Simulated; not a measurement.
# In4Gd2Rh4, r2SCAN: a self-consistent calculation at fixed positions

Program: an electronic-structure code (development build), plane waves with its own PAW datasets. The cell is a known structure type with other elements put in, at an estimated volume. It was generated, and needn't be a real material.

## Input

Lengths are in Å, energies in eV and positions fractional. Keys for the starting density, mixing and convergence are left out.

```yaml
crystal:
  lattice:
    - [0.0, 4.50644513, 0.0]
    - [9.01289026, 0.0, 0.0]
    - [2.25322256, 2.25322256, -5.3491395]
  atoms:
    - { symbol: In, position: [0.375, 0.1875, 0.25] }
    - { symbol: In, position: [0.375, 0.6875, 0.25] }
    - { symbol: In, position: [0.625, 0.3125, 0.75] }
    - { symbol: In, position: [0.625, 0.8125, 0.75] }
    - { symbol: Gd, position: [0.0, 0.0, 0.0] }
    - { symbol: Gd, position: [0.0, 0.5, 0.0] }
    - { symbol: Rh, position: [0.75, 0.125, 0.5] }
    - { symbol: Rh, position: [0.75, 0.625, 0.5] }
    - { symbol: Rh, position: [0.25, 0.375, 0.5] }
    - { symbol: Rh, position: [0.25, 0.875, 0.5] }
kpoints:
  mp_grid: { grid: [4, 2, 4], shift: [0.0, 0.0, 0.5] }
magnetization:
  spin_polarized: true
scf:
  occupations: { method: cold, width: 0.1098 }
hamiltonian:
  pseudopotentials: { kind: paw }
  xc: r2scan
basis:
  ecutwfc: 500
```

## Result

- Free energy: -66805.2974 eV per cell, -6680.5297 eV per atom (its zero depends on the PAW datasets)
- Energy extrapolated to zero smearing: -66805.2956 eV per cell
- Valence electrons: 156
- k-points at the start of the run: 16 (the crystal's symmetry wasn't imposed)
- Spin: collinear
- Total spin moment of the cell: about 14.9 μB

Electrons near each atom are the smooth valence density's integral over a sphere (radii in Å: In 1.40, Gd 1.40, Rh 1.40). The spheres may overlap, only waves up to 11 Å⁻¹ are summed, and the values aren't ionic charges. The spin moments are the program's own, from other spheres that don't overlap.

| Atom | Electrons | Spin moment, μB |
|---|---|---|
| In 1 | 11.79 | 0.01 |
| In 2 | 11.79 | 0.01 |
| In 3 | 11.79 | 0.01 |
| In 4 | 11.79 | 0.01 |
| Gd 5 | 15.49 | 7.22 |
| Gd 6 | 15.49 | 7.22 |
| Rh 7 | 16.25 | -0.04 |
| Rh 8 | 16.25 | -0.04 |
| Rh 9 | 16.25 | -0.04 |
| Rh 10 | 16.25 | -0.04 |

Long-wave Fourier components of the smooth valence density, as its integral over the cell times exp(-iG·r), in electrons:

| h k l | d, Å | Re | Im |
|---|---|---|---|
| 0 0 1 | 5.349 | -29.5 | 0.00 |
| 0 2 0 | 4.153 | -1.14 | 0.00 |
| 1 0 0 | 4.153 | -1.14 | 0.00 |
| 0 2 1 | 4.153 | -1.14 | 0.00 |
| 1 0 1 | 4.153 | -1.14 | 0.00 |
| 1 2 1 | 3.187 | 8.37 | 0.00 |
| 1 -2 0 | 3.187 | 8.37 | 0.00 |
| 0 2 -1 | 2.796 | 39.3 | 0.00 |
| 1 0 -1 | 2.796 | 39.3 | 0.00 |
| 0 2 2 | 2.796 | 39.3 | 0.00 |
| 1 0 2 | 2.796 | 39.3 | 0.00 |
| 1 2 0 | 2.738 | 58.5 | 0.00 |
| 1 -2 1 | 2.738 | 58.5 | 0.00 |
| 1 -2 -1 | 2.738 | 58.5 | 0.00 |

This state isn't known to be the ground state.
